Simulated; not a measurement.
# LaSb2O6, PBE: a self-consistent calculation at fixed positions

Program: an electronic-structure code (development build), plane waves with its own PAW datasets. The cell is a known structure type with other elements put in, then strained and with its atoms displaced. It was generated, and needn't be a real material.

## Input

Lengths are in Å, energies in eV and positions fractional. Keys for the starting density, mixing and convergence are left out.

```yaml
crystal:
  lattice:
    - [2.708434, 4.584522, 0.039743]
    - [-2.648055, 4.549662, -0.03829]
    - [0.079417, 0.000854, 5.338592]
  atoms:
    - { symbol: La, position: [0.988596, 0.998186, 0.01716] }
    - { symbol: Sb, position: [0.336004, 0.360181, 0.519798] }
    - { symbol: Sb, position: [0.624016, 0.67984, 0.50416] }
    - { symbol: O, position: [0.366356, 0.651932, 0.31592] }
    - { symbol: O, position: [0.986211, 0.410886, 0.321439] }
    - { symbol: O, position: [0.621944, 0.978963, 0.329727] }
    - { symbol: O, position: [0.013433, 0.64378, 0.685556] }
    - { symbol: O, position: [0.623012, 0.373239, 0.691869] }
    - { symbol: O, position: [0.395757, 0.989641, 0.687731] }
kpoints:
  mp_grid: { grid: [4, 4, 4], shift: [0.0, 0.5, 0.5] }
magnetization:
  spin_polarized: false
scf:
  occupations: { method: methfessel_paxton, width: 0.0103 }
  lower_state_search: "off"
hamiltonian:
  pseudopotentials: { kind: paw }
  xc: pbe
basis:
  ecutwfc: 420
```

## Result

- Free energy: -22620.8002 eV per cell, -2513.4222 eV per atom (its zero depends on the PAW datasets)
- Energy extrapolated to zero smearing: -22620.8001 eV per cell
- Valence electrons: 77
- k-points at the start of the run: 32
- Spin: not polarised

Electrons near each atom are the smooth valence density's integral over a sphere (radii in Å: La 1.40, Sb 1.40, O 0.95). The spheres may overlap, only waves up to 11 Å⁻¹ are summed, and the values aren't ionic charges.

| Atom | Electrons |
|---|---|
| La 1 | 8.05 |
| Sb 2 | 14.43 |
| Sb 3 | 15.13 |
| O 4 | 5.95 |
| O 5 | 5.76 |
| O 6 | 5.86 |
| O 7 | 5.82 |
| O 8 | 5.92 |
| O 9 | 5.93 |

Long-wave Fourier components of the smooth valence density, as its integral over the cell times exp(-iG·r), in electrons:

| h k l | d, Å | Re | Im |
|---|---|---|---|
| 0 0 1 | 5.337 | -30.3 | 1.44 |
| 1 0 0 | 4.646 | -12.0 | -1.05 |
| 0 1 0 | 4.593 | -9.42 | 4.61 |
| 1 1 0 | 4.567 | -5.89 | 0.98 |
| 1 0 1 | 3.549 | 19.7 | -0.48 |
| 0 1 -1 | 3.526 | 14.6 | -1.63 |
| 1 1 1 | 3.470 | 11.3 | 0.38 |
| 1 1 -1 | 3.470 | 16.0 | -0.10 |
| 1 0 -1 | 3.461 | 17.5 | 3.54 |
| 0 1 1 | 3.439 | 18.2 | -3.22 |
| 1 -1 0 | 2.677 | 5.05 | 3.83 |
| 0 0 2 | 2.668 | 2.28 | -1.97 |
| 2 1 0 | 2.662 | 8.40 | 3.33 |
| 1 2 0 | 2.632 | 7.11 | -2.01 |

This state isn't known to be the ground state.
